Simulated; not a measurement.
# Sb2O6Cr, PBE: a self-consistent calculation at fixed positions

Program: an electronic-structure code (development build), plane waves with its own PAW datasets. The cell is a known structure type with other elements put in, at an estimated volume. It was generated, and needn't be a real material.

## Input

Lengths are in Å, energies in eV and positions fractional. Keys for the starting density, mixing and convergence are left out.

```yaml
crystal:
  lattice:
    - [2.490322, 4.313362, 0.0]
    - [-2.490322, 4.313362, 0.0]
    - [0.0, 0.0, 5.053032]
  atoms:
    - { symbol: Sb, position: [0.6667, 0.6666, 0.5] }
    - { symbol: O, position: [0.38, 0.62, 0.29] }
    - { symbol: O, position: [0.0, 0.38, 0.29] }
    - { symbol: O, position: [0.62, 0.0, 0.29] }
    - { symbol: O, position: [0.0, 0.62, 0.71] }
    - { symbol: O, position: [0.62, 0.38, 0.71] }
    - { symbol: O, position: [0.38, 0.0, 0.71] }
    - { symbol: Cr, position: [0.0, 0.0, 0.0] }
    - { symbol: Sb, position: [0.3333, 0.3334, 0.5] }
kpoints:
  mp_grid: { grid: [4, 4, 4], shift: [0.0, 0.0, 0.0] }
magnetization:
  spin_polarized: false
scf:
  occupations: { method: gaussian, width: 0.0103 }
  lower_state_search: "off"
hamiltonian:
  pseudopotentials: { kind: paw }
  xc: pbe
basis:
  ecutwfc: 420
```

## Result

- Free energy: -19742.2659 eV per cell, -2193.5851 eV per atom (its zero depends on the PAW datasets)
- Energy extrapolated to zero smearing: -19742.2651 eV per cell
- Valence electrons: 80
- k-points at the start of the run: 24
- Spin: not polarised

Electrons near each atom are the smooth valence density's integral over a sphere (radii in Å: Sb 1.40, O 0.95, Cr 1.40). The spheres may overlap, only waves up to 11 Å⁻¹ are summed, and the values aren't ionic charges.

| Atom | Electrons |
|---|---|
| Sb 1 | 15.01 |
| O 2 | 5.89 |
| O 3 | 5.89 |
| O 4 | 5.89 |
| O 5 | 5.89 |
| O 6 | 5.89 |
| O 7 | 5.89 |
| Cr 8 | 12.60 |
| Sb 9 | 15.01 |

Long-wave Fourier components of the smooth valence density, as its integral over the cell times exp(-iG·r), in electrons:

| h k l | d, Å | Re | Im |
|---|---|---|---|
| 0 0 1 | 5.053 | -20.0 | 0.00 |
| 0 1 0 | 4.313 | -4.71 | 0.00 |
| 1 1 0 | 4.313 | -4.70 | 0.00 |
| 1 0 0 | 4.313 | -4.70 | 0.00 |
| 0 1 1 | 3.281 | 20.2 | 0.00 |
| 0 1 -1 | 3.281 | 20.2 | 0.00 |
| 1 1 1 | 3.281 | 20.1 | 0.00 |
| 1 1 -1 | 3.281 | 20.1 | 0.00 |
| 1 0 1 | 3.281 | 20.1 | 0.00 |
| 1 0 -1 | 3.281 | 20.1 | 0.00 |
| 0 0 2 | 2.526 | 2.79 | 0.00 |
| 1 2 0 | 2.490 | 12.1 | 0.00 |
| 1 -1 0 | 2.490 | 12.1 | 0.00 |
| 2 1 0 | 2.490 | 12.1 | 0.00 |

This state isn't known to be the ground state.
